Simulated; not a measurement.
# Ag6Te4Rb2, a composed functional: a self-consistent calculation at fixed positions

Program: an electronic-structure code (development build), plane waves with its own PAW datasets. The cell matches entry 1510038 of the Crystallography Open Database, at 1.031 times its volume per atom.

## Input

Lengths are in Å, energies in eV and positions fractional. Keys for the starting density, mixing and convergence are left out.

```yaml
crystal:
  lattice:
    - [0.0, 4.664478, 0.0]
    - [8.863216, -2.332239, 0.0]
    - [3.623826, 0.0, -8.520649]
  atoms:
    - { symbol: Ag, position: [0.6925, 0.385, 0.542] }
    - { symbol: Ag, position: [0.3075, 0.615, 0.458] }
    - { symbol: Te, position: [0.5204, 0.0408, 0.7735] }
    - { symbol: Te, position: [0.4796, 0.9592, 0.2265] }
    - { symbol: Te, position: [0.2018, 0.4036, 0.2991] }
    - { symbol: Te, position: [0.7982, 0.5964, 0.7009] }
    - { symbol: Ag, position: [0.0622, 0.1244, 0.5922] }
    - { symbol: Ag, position: [0.9378, 0.8756, 0.4078] }
    - { symbol: Rb, position: [0.1347, 0.2694, 0.9535] }
    - { symbol: Rb, position: [0.8653, 0.7306, 0.0465] }
    - { symbol: Ag, position: [0.5878, 0.1756, 0.3745] }
    - { symbol: Ag, position: [0.4122, 0.8244, 0.6255] }
kpoints:
  mp_grid: { grid: [4, 3, 2], shift: [0.5, 0.0, 0.0] }
magnetization:
  spin_polarized: false
scf:
  occupations: { method: cold, width: 0.0443 }
  lower_state_search: "off"
hamiltonian:
  pseudopotentials: { kind: paw }
  xc:
    exchange: { pbe: { weight: 1.0, kappa: 1.024, mu: 0.2348 } }
    correlation: lda
basis:
  ecutwfc: 420
```

## Result

- Free energy: -80833.3851 eV per cell, -6736.1154 eV per atom (its zero depends on the PAW datasets)
- Energy extrapolated to zero smearing: -80833.3851 eV per cell
- Valence electrons: 196
- k-points at the start of the run: 12
- Spin: not polarised

Electrons near each atom are the smooth valence density's integral over a sphere (radii in Å: Ag 1.40, Te 1.40, Rb 1.40). The spheres may overlap, only waves up to 11 Å⁻¹ are summed, and the values aren't ionic charges.

| Atom | Electrons |
|---|---|
| Ag 1 | 18.02 |
| Ag 2 | 18.02 |
| Te 3 | 14.21 |
| Te 4 | 14.21 |
| Te 5 | 14.17 |
| Te 6 | 14.17 |
| Ag 7 | 18.06 |
| Ag 8 | 18.06 |
| Rb 9 | 7.46 |
| Rb 10 | 7.46 |
| Ag 11 | 18.04 |
| Ag 12 | 18.04 |

Long-wave Fourier components of the smooth valence density, as its integral over the cell times exp(-iG·r), in electrons:

| h k l | d, Å | Re | Im |
|---|---|---|---|
| 0 0 1 | 8.521 | -79.5 | 0.00 |
| 0 1 0 | 8.156 | 17.1 | 0.00 |
| 0 1 1 | 7.550 | -3.74 | 0.00 |
| 0 1 -1 | 4.996 | 8.96 | 0.00 |
| 0 1 2 | 4.583 | -5.09 | 0.00 |
| 1 0 0 | 4.485 | -17.9 | 0.00 |
| 1 -1 0 | 4.485 | -17.9 | 0.00 |
| 0 2 1 | 4.412 | 22.6 | 0.00 |
| 0 0 2 | 4.260 | 5.36 | 0.00 |
| 1 0 1 | 4.157 | -5.24 | 0.00 |
| 1 -1 -1 | 4.157 | -5.24 | 0.00 |
| 0 2 0 | 4.078 | 4.03 | 0.00 |
| 1 0 -1 | 3.804 | 17.6 | 0.00 |
| 1 -1 1 | 3.804 | 17.6 | 0.00 |

This state isn't known to be the ground state.
